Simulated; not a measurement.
# CdNi3N, PBE with spin-orbit coupling: a self-consistent calculation at fixed positions

Program: an electronic-structure code (development build), plane waves with its own PAW datasets. The cell matches entry 1563188 of the Crystallography Open Database, at 1.000 times its volume per atom.

## Input

Lengths are in Å, energies in eV and positions fractional. Keys for the starting density, mixing and convergence are left out.

```yaml
crystal:
  lattice:
    - [3.848714, 0.0, 0.0]
    - [0.0, 3.848714, 0.0]
    - [0.0, 0.0, 3.848714]
  atoms:
    - { symbol: Cd, position: [0.0, 0.0, 0.0] }
    - { symbol: Ni, position: [0.0, 0.5, 0.5] }
    - { symbol: Ni, position: [0.5, 0.0, 0.5] }
    - { symbol: Ni, position: [0.5, 0.5, 0.0] }
    - { symbol: "N", position: [0.5, 0.5, 0.5] }
kpoints:
  mp_grid: { grid: [5, 5, 5], shift: [0.0, 0.0, 0.0] }
magnetization:
  noncollinear: true
  spin_orbit: true
scf:
  occupations: { method: gaussian, width: 0.0379 }
hamiltonian:
  pseudopotentials: { kind: paw_fr }
  xc: pbe
basis:
  ecutwfc: 420
```

## Result

- Free energy: -26161.5356 eV per cell, -5232.3071 eV per atom (its zero depends on the PAW datasets)
- Energy extrapolated to zero smearing: -26161.5349 eV per cell
- Valence electrons: 79
- k-points at the start of the run: 10
- Spin: spinor wavefunctions, with every site's spin moment under 0.01 μB

Electrons near each atom are the smooth valence density's integral over a sphere (radii in Å: Cd 1.40, Ni 1.38, N 1.02). The spheres may overlap, only waves up to 11 Å⁻¹ are summed, and the values aren't ionic charges.

| Atom | Electrons |
|---|---|
| Cd 1 | 19.01 |
| Ni 2 | 18.14 |
| Ni 3 | 18.14 |
| Ni 4 | 18.14 |
| N 5 | 5.03 |

Long-wave Fourier components of the smooth valence density, as its integral over the cell times exp(-iG·r), in electrons:

| h k l | d, Å | Re | Im |
|---|---|---|---|
| 0 0 1 | 3.849 | -3.40 | 0.00 |
| 0 1 0 | 3.849 | -3.40 | 0.00 |
| 1 0 0 | 3.849 | -3.40 | 0.00 |
| 0 1 1 | 2.721 | 2.56 | 0.00 |
| 0 1 -1 | 2.721 | 2.56 | 0.00 |
| 1 0 1 | 2.721 | 2.56 | 0.00 |
| 1 0 -1 | 2.721 | 2.56 | 0.00 |
| 1 1 0 | 2.721 | 2.56 | 0.00 |
| 1 -1 0 | 2.721 | 2.56 | 0.00 |
| 1 1 1 | 2.222 | 42.1 | 0.00 |
| 1 1 -1 | 2.222 | 42.1 | 0.00 |
| 1 -1 1 | 2.222 | 42.1 | 0.00 |
| 1 -1 -1 | 2.222 | 42.1 | 0.00 |
| 0 0 2 | 1.924 | 41.1 | 0.00 |

This state isn't known to be the ground state.
